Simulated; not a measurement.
# AlCu3S3, LDA: a self-consistent calculation at fixed positions

Program: an electronic-structure code (development build), plane waves with its own PAW datasets. The cell is a crystal's, with a point defect. It was generated, and needn't be a real material.

## Input

Lengths are in Å, energies in eV and positions fractional. Keys for the starting density, mixing and convergence are left out.

```yaml
crystal:
  lattice:
    - [5.403177, 0.11724, -0.038485]
    - [0.11724, 5.367788, 0.001007]
    - [-0.038485, 0.001007, 5.397338]
  atoms:
    - { symbol: Al, position: [0.002012, 0.990823, 0.003175] }
    - { symbol: Cu, position: [0.507105, 0.997429, 0.995014], spin: 1, spin_axis: [0.94854, 0.267, -0.17023] }
    - { symbol: Cu, position: [0.002473, 0.506622, 0.992571], spin: 1, spin_axis: [-0.32743, -0.94465, 0.02077] }
    - { symbol: Cu, position: [0.999353, 0.995269, 0.506418], spin: 1, spin_axis: [0.78788, 0.19536, -0.58402] }
    - { symbol: S, position: [0.233632, 0.234283, 0.244011] }
    - { symbol: S, position: [0.243743, 0.761874, 0.759889] }
    - { symbol: S, position: [0.765889, 0.761923, 0.236822] }
kpoints:
  mp_grid: { grid: [4, 4, 4], shift: [0.5, 0.0, 0.5] }
magnetization:
  noncollinear: true
  spin_orbit: false
scf:
  occupations: { method: fermi_dirac }
hamiltonian:
  pseudopotentials: { kind: paw }
  xc: lda
basis:
  ecutwfc: 420
```

## Result

- Free energy: -22789.3403 eV per cell, -3255.6200 eV per atom (its zero depends on the PAW datasets)
- Energy extrapolated to zero smearing: -22789.3163 eV per cell
- Valence electrons: 78
- k-points at the start of the run: 64
- Spin: spinor wavefunctions, with every site's spin moment under 0.01 μB

Electrons near each atom are the smooth valence density's integral over a sphere (radii in Å: Al 1.40, Cu 1.40, S 1.32). The spheres may overlap, only waves up to 11 Å⁻¹ are summed, and the values aren't ionic charges.

| Atom | Electrons |
|---|---|
| Al 1 | 2.70 |
| Cu 2 | 18.67 |
| Cu 3 | 18.68 |
| Cu 4 | 18.68 |
| S 5 | 5.39 |
| S 6 | 5.45 |
| S 7 | 5.45 |

Long-wave Fourier components of the smooth valence density, as its integral over the cell times exp(-iG·r), in electrons:

| h k l | d, Å | Re | Im |
|---|---|---|---|
| 1 0 0 | 5.399 | 20.2 | -4.18 |
| 0 0 1 | 5.397 | 19.9 | -2.72 |
| 0 1 0 | 5.364 | 20.1 | 6.31 |
| 1 1 0 | 3.891 | -18.5 | 1.74 |
| 1 0 -1 | 3.844 | -18.5 | 0.05 |
| 0 1 1 | 3.806 | -18.5 | 0.94 |
| 0 1 -1 | 3.803 | -11.1 | 0.89 |
| 1 0 1 | 3.790 | -11.2 | 0.60 |
| 1 -1 0 | 3.725 | -11.2 | -0.42 |
| 1 1 -1 | 3.171 | -44.1 | -7.02 |
| 1 1 1 | 3.142 | -44.1 | 8.53 |
| 1 -1 -1 | 3.081 | -43.6 | 9.47 |
| 1 -1 1 | 3.051 | -42.9 | -7.71 |
| 2 0 0 | 2.700 | 35.5 | -1.94 |

This state isn't known to be the ground state.
